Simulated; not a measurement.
# SrZrO3, PBE: a self-consistent calculation at fixed positions

Program: an electronic-structure code (development build), plane waves with its own PAW datasets. The cell is strained, with displaced atoms. It was generated, and needn't be a real material.

## Input

Lengths are in Å, energies in eV and positions fractional. Keys for the starting density, mixing and convergence are left out.

```yaml
crystal:
  lattice:
    - [4.083655, -0.073673, -0.050238]
    - [-0.073673, 4.153571, -0.068714]
    - [-0.050238, -0.068714, 4.116921]
  atoms:
    - { symbol: Sr, position: [0.025861, 0.006067, 0.003819] }
    - { symbol: Zr, position: [0.511542, 0.503706, 0.510503] }
    - { symbol: O, position: [0.489577, 0.497762, 0.014248] }
    - { symbol: O, position: [0.988096, 0.536761, 0.477826] }
    - { symbol: O, position: [0.526437, 0.96152, 0.523148] }
kpoints:
  mp_grid: { grid: [5, 4, 5], shift: [0.0, 0.0, 0.5] }
magnetization:
  spin_polarized: false
scf:
  occupations: { method: fermi_dirac }
  lower_state_search: "off"
hamiltonian:
  pseudopotentials: { kind: paw }
  xc: pbe
basis:
  ecutwfc: 420
```

## Result

- Free energy: -9438.5785 eV per cell, -1887.7157 eV per atom (its zero depends on the PAW datasets)
- Energy extrapolated to zero smearing: -9438.5785 eV per cell
- Valence electrons: 40
- k-points at the start of the run: 51
- Spin: not polarised

Electrons near each atom are the smooth valence density's integral over a sphere (radii in Å: Sr 1.40, Zr 1.40, O 0.95). The spheres may overlap, only waves up to 11 Å⁻¹ are summed, and the values aren't ionic charges.

| Atom | Electrons |
|---|---|
| Sr 1 | 7.98 |
| Zr 2 | 10.84 |
| O 3 | 5.75 |
| O 4 | 5.77 |
| O 5 | 5.77 |

Long-wave Fourier components of the smooth valence density, as the integral over the cell of the density times exp(-iG·r), in electrons:

| h k l | d, Å | Re | Im |
|---|---|---|---|
| 0 1 0 | 4.150 | -6.93 | 2.38 |
| 0 0 1 | 4.114 | -6.76 | -0.08 |
| 1 0 0 | 4.081 | -6.85 | 0.48 |
| 0 1 -1 | 2.973 | 5.91 | -3.68 |
| 1 -1 0 | 2.964 | 6.37 | -0.18 |
| 1 0 -1 | 2.935 | 5.76 | -1.17 |
| 0 1 1 | 2.873 | 5.55 | -1.28 |
| 1 0 1 | 2.861 | 5.29 | -3.81 |
| 1 1 0 | 2.858 | 5.46 | -0.70 |
| 1 -1 1 | 2.412 | 9.49 | -0.50 |
| 1 -1 -1 | 2.398 | 10.1 | -0.24 |
| 1 1 -1 | 2.394 | 9.99 | -0.07 |
| 1 1 1 | 2.303 | 9.85 | -0.37 |
| 0 2 0 | 2.075 | 14.9 | -0.14 |

This state isn't known to be the ground state.
